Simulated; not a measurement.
# PbCsIn3, r2SCAN0: a self-consistent calculation at fixed positions

Program: an electronic-structure code (development build), plane waves with its own PAW datasets. The cell is a known structure type with other elements put in, at an estimated volume. It was generated, and needn't be a real material.

## Input

Lengths are in Å, energies in eV and positions fractional. Keys for the starting density, mixing and convergence are left out.

```yaml
crystal:
  lattice:
    - [5.431011, 0.0, 0.0]
    - [0.0, 5.431011, 0.0]
    - [0.0, 0.0, 5.431011]
  atoms:
    - { symbol: Pb, position: [0.5, 0.5, 0.5] }
    - { symbol: Cs, position: [0.0, 0.0, 0.0] }
    - { symbol: In, position: [0.0, 0.5, 0.5] }
    - { symbol: In, position: [0.5, 0.0, 0.5] }
    - { symbol: In, position: [0.5, 0.5, 0.0] }
kpoints:
  mp_grid: { grid: [2, 2, 2], shift: [0, 0, 0] }
magnetization:
  spin_polarized: false
scf:
  occupations: { method: fermi_dirac }
hamiltonian:
  pseudopotentials: { kind: paw }
  xc: r2scan0
basis:
  ecutwfc: 500
```

## Result

The hybrid ran on the mesh above. Its free energy and density were then corrected to a 4×4×4 mesh, by adding the change that an r2SCAN run showed between the two meshes.

- Free energy: -34436.9090 eV per cell, -6887.3818 eV per atom (its zero depends on the PAW datasets)
- Valence electrons: 62
- k-points at the start of the run: 4
- Spin: not polarised

Electrons near each atom are the smooth valence density's integral over a sphere (radii in Å: Pb 1.40, Cs 1.40, In 1.40). The spheres may overlap, only waves up to 11 Å⁻¹ are summed, and the values aren't ionic charges.

| Atom | Electrons |
|---|---|
| Pb 1 | 12.42 |
| Cs 2 | 6.72 |
| In 3 | 11.49 |
| In 4 | 11.49 |
| In 5 | 11.49 |

Long-wave Fourier components of the smooth valence density, as its integral over the cell times exp(-iG·r), in electrons:

| h k l | d, Å | Re | Im |
|---|---|---|---|
| 0 0 1 | 5.431 | -15.8 | 0.00 |
| 0 1 0 | 5.431 | -15.8 | 0.00 |
| 1 0 0 | 5.431 | -15.8 | 0.00 |
| 0 1 1 | 3.840 | 4.65 | 0.00 |
| 0 1 -1 | 3.840 | 4.65 | 0.00 |
| 1 0 1 | 3.840 | 4.65 | 0.00 |
| 1 0 -1 | 3.840 | 4.65 | 0.00 |
| 1 1 0 | 3.840 | 4.65 | 0.00 |
| 1 -1 0 | 3.840 | 4.65 | 0.00 |
| 1 1 1 | 3.136 | 18.8 | 0.00 |
| 1 1 -1 | 3.136 | 18.8 | 0.00 |
| 1 -1 1 | 3.136 | 18.8 | 0.00 |
| 1 -1 -1 | 3.136 | 18.8 | 0.00 |
| 0 0 2 | 2.716 | 29.7 | 0.00 |

This state isn't known to be the ground state.
